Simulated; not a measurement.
# Cs2Au2Zr2, r2SCAN: a self-consistent calculation at fixed positions

Program: an electronic-structure code (development build), plane waves with its own PAW datasets. The cell is a known structure type with other elements put in, at an estimated volume, with no exact symmetry. It was generated, and needn't be a real material.

## Input

Lengths are in Å, energies in eV and positions fractional. Keys for the starting density, mixing and convergence are left out.

```yaml
crystal:
  lattice:
    - [6.04054457, 0.02373795, -0.0552435]
    - [0.02035947, 5.1731178, -0.02576921]
    - [-0.06379075, -0.03469484, 6.9441966]
  atoms:
    - { symbol: Cs, position: [0.240687, 0.49199, 0.707739] }
    - { symbol: Cs, position: [0.741588, 0.508086, 0.293598] }
    - { symbol: Au, position: [0.994677, 0.006314, 0.998829] }
    - { symbol: Au, position: [0.503466, 0.986031, 0.998162] }
    - { symbol: Zr, position: [0.249601, 0.997398, 0.294617] }
    - { symbol: Zr, position: [0.759384, 0.008567, 0.709137] }
kpoints:
  mp_grid: { grid: [3, 4, 3], shift: [0.5, 0.0, 0.5] }
magnetization:
  spin_polarized: false
scf:
  occupations: { method: cold, width: 0.0578 }
  lower_state_search: "off"
hamiltonian:
  pseudopotentials: { kind: paw }
  xc: r2scan
basis:
  ecutwfc: 500
```

## Result

- Free energy: -46083.2356 eV per cell, -7680.5393 eV per atom (its zero depends on the PAW datasets)
- Energy extrapolated to zero smearing: -46083.2338 eV per cell
- Valence electrons: 80
- k-points at the start of the run: 19
- Spin: not polarised

Electrons near each atom are the smooth valence density's integral over a sphere (radii in Å: Cs 1.40, Au 1.40, Zr 1.40). The spheres may overlap, only waves up to 11 Å⁻¹ are summed, and the values aren't ionic charges.

| Atom | Electrons |
|---|---|
| Cs 1 | 6.70 |
| Cs 2 | 6.70 |
| Au 3 | 18.05 |
| Au 4 | 17.99 |
| Zr 5 | 9.98 |
| Zr 6 | 10.05 |

Long-wave Fourier components of the smooth valence density, as its integral over the cell times exp(-iG·r), in electrons:

| h k l | d, Å | Re | Im |
|---|---|---|---|
| 0 0 1 | 6.943 | 25.5 | 0.41 |
| 1 0 0 | 6.040 | 0.64 | 0.91 |
| 0 1 0 | 5.173 | 38.2 | 0.44 |
| 1 0 -1 | 4.599 | 5.79 | 0.04 |
| 1 0 1 | 4.516 | -6.01 | 1.93 |
| 0 1 -1 | 4.168 | 26.6 | 0.45 |
| 0 1 1 | 4.129 | 28.4 | 1.08 |
| 1 1 0 | 3.944 | 0.52 | -1.11 |
| 1 -1 0 | 3.914 | 0.40 | 2.63 |
| 0 0 2 | 3.471 | 8.06 | 0.84 |
| 1 1 -1 | 3.458 | 20.1 | -0.90 |
| 1 -1 -1 | 3.416 | 20.0 | 2.87 |
| 1 -1 1 | 3.403 | -20.0 | 2.23 |
| 1 1 1 | 3.401 | -20.0 | -0.58 |

This state isn't known to be the ground state.
